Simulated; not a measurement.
# Mg2V4O8, r2SCAN: a self-consistent calculation at fixed positions

Program: an electronic-structure code (development build), plane waves with its own PAW datasets. The cell matches entry 9009793 of the Crystallography Open Database, at 0.997 times its volume per atom.

## Input

Lengths are in Å, energies in eV and positions fractional. Keys for the starting density, mixing and convergence are left out.

```yaml
crystal:
  lattice:
    - [0.0, 4.19258726, 4.19258726]
    - [4.19258726, 0.0, 4.19258726]
    - [4.19258726, 4.19258726, 0.0]
  atoms:
    - { symbol: Mg, position: [0.0, 0.0, 0.0] }
    - { symbol: Mg, position: [0.25, 0.25, 0.25] }
    - { symbol: V, position: [0.625, 0.625, 0.625] }
    - { symbol: V, position: [0.125, 0.625, 0.625] }
    - { symbol: V, position: [0.625, 0.625, 0.125] }
    - { symbol: V, position: [0.625, 0.125, 0.625] }
    - { symbol: O, position: [0.389, 0.389, 0.389] }
    - { symbol: O, position: [0.417, 0.861, 0.861] }
    - { symbol: O, position: [0.389, 0.389, 0.833] }
    - { symbol: O, position: [0.861, 0.417, 0.861] }
    - { symbol: O, position: [0.833, 0.389, 0.389] }
    - { symbol: O, position: [0.861, 0.861, 0.861] }
    - { symbol: O, position: [0.389, 0.833, 0.389] }
    - { symbol: O, position: [0.861, 0.861, 0.417] }
kpoints:
  mp_grid: { grid: [4, 4, 4], shift: [0.0, 0.0, 0.0] }
magnetization:
  spin_polarized: false
scf:
  occupations: { method: fermi_dirac }
  lower_state_search: "off"
hamiltonian:
  pseudopotentials: { kind: paw }
  xc: r2scan
basis:
  ecutwfc: 500
```

## Result

- Free energy: -20083.8528 eV per cell, -1434.5609 eV per atom (its zero depends on the PAW datasets)
- Energy extrapolated to zero smearing: -20083.5760 eV per cell
- Valence electrons: 120
- k-points at the start of the run: 8
- Spin: not polarised

Electrons near each atom are the smooth valence density's integral over a sphere (radii in Å: Mg 1.40, V 1.40, O 0.95). The spheres may overlap, only waves up to 11 Å⁻¹ are summed, and the values aren't ionic charges.

| Atom | Electrons |
|---|---|
| Mg 1 | 9.51 |
| Mg 2 | 9.51 |
| V 3 | 13.07 |
| V 4 | 13.07 |
| V 5 | 13.07 |
| V 6 | 13.07 |
| O 7 | 5.83 |
| O 8 | 5.83 |
| O 9 | 5.83 |
| O 10 | 5.83 |
| O 11 | 5.83 |
| O 12 | 5.83 |
| O 13 | 5.83 |
| O 14 | 5.83 |

Long-wave Fourier components of the smooth valence density, as its integral over the cell times exp(-iG·r), in electrons:

| h k l | d, Å | Re | Im |
|---|---|---|---|
| 0 0 1 | 4.841 | -10.6 | 10.6 |
| 0 1 0 | 4.841 | -10.6 | 10.6 |
| 1 0 0 | 4.841 | -10.6 | 10.6 |
| 1 1 1 | 4.841 | -10.6 | -10.6 |
| 0 1 -1 | 2.965 | 15.1 | 0.00 |
| 1 0 -1 | 2.965 | 15.1 | 0.00 |
| 1 1 2 | 2.965 | 15.1 | 0.00 |
| 1 2 1 | 2.965 | 15.1 | 0.00 |
| 1 -1 0 | 2.965 | 15.1 | 0.00 |
| 2 1 1 | 2.965 | 15.1 | 0.00 |
| 1 1 -1 | 2.528 | 15.9 | -15.9 |
| 1 2 0 | 2.528 | 15.9 | 15.9 |
| 2 1 0 | 2.528 | 15.9 | 15.9 |
| 2 2 1 | 2.528 | 15.9 | -15.9 |

This state isn't known to be the ground state.
